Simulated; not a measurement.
# AgTaSe2, a composed functional: a self-consistent calculation at fixed positions

Program: an electronic-structure code (development build), plane waves with its own PAW datasets. The cell is a known structure type with other elements put in, then strained and with its atoms displaced. It was generated, and needn't be a real material.

## Input

Lengths are in Å, energies in eV and positions fractional. Keys for the starting density, mixing and convergence are left out.

```yaml
crystal:
  lattice:
    - [1.862613, 3.21355, -0.031486]
    - [-1.915458, 3.24406, 0.026053]
    - [-2.007125, 1.085562, 7.184811]
  atoms:
    - { symbol: Ag, position: [0.153604, 0.664209, 0.469095] }
    - { symbol: Ta, position: [0.979588, 0.961392, 0.989344] }
    - { symbol: Se, position: [0.234774, 0.520905, 0.793492] }
    - { symbol: Se, position: [0.823391, 0.513881, 0.20408] }
kpoints:
  mp_grid: { grid: [6, 6, 3], shift: [0.0, 0.5, 0.0] }
magnetization:
  spin_polarized: false
scf:
  occupations: { method: cold, width: 0.0686 }
  lower_state_search: "off"
hamiltonian:
  pseudopotentials: { kind: paw }
  xc: { exchange: { b88: 0.3, rpbe: 0.7 }, correlation: pbe }
basis:
  ecutwfc: 420
```

## Result

- Free energy: -28506.9306 eV per cell, -7126.7327 eV per atom (its zero depends on the PAW datasets)
- Energy extrapolated to zero smearing: -28506.9311 eV per cell
- Valence electrons: 64
- k-points at the start of the run: 54
- Spin: not polarised

Electrons near each atom are the smooth valence density's integral over a sphere (radii in Å: Ag 1.40, Ta 1.40, Se 1.40). The spheres may overlap, only waves up to 11 Å⁻¹ are summed, and the values aren't ionic charges.

| Atom | Electrons |
|---|---|
| Ag 1 | 18.08 |
| Ta 2 | 11.33 |
| Se 3 | 15.44 |
| Se 4 | 15.31 |

Long-wave Fourier components of the smooth valence density, as its integral over the cell times exp(-iG·r), in electrons:

| h k l | d, Å | Re | Im |
|---|---|---|---|
| 0 0 1 | 7.154 | 2.29 | -2.54 |
| 0 0 2 | 3.577 | 0.42 | 6.04 |
| 0 1 1 | 3.258 | 8.95 | -7.00 |
| 1 1 0 | 3.193 | 6.47 | 16.3 |
| 1 0 0 | 3.188 | 20.5 | -11.0 |
| 1 0 -1 | 3.123 | -17.0 | 15.9 |
| 0 1 0 | 3.117 | -22.2 | 15.3 |
| 1 1 1 | 3.090 | -18.1 | -3.34 |
| 0 1 2 | 2.833 | 13.3 | 7.94 |
| 1 1 -1 | 2.769 | 15.6 | -13.0 |
| 1 0 1 | 2.739 | 17.4 | 5.81 |
| 1 0 -2 | 2.619 | -6.48 | -8.17 |
| 1 1 2 | 2.578 | -0.55 | 15.5 |
| 0 1 -1 | 2.576 | 4.07 | -8.92 |

This state isn't known to be the ground state.
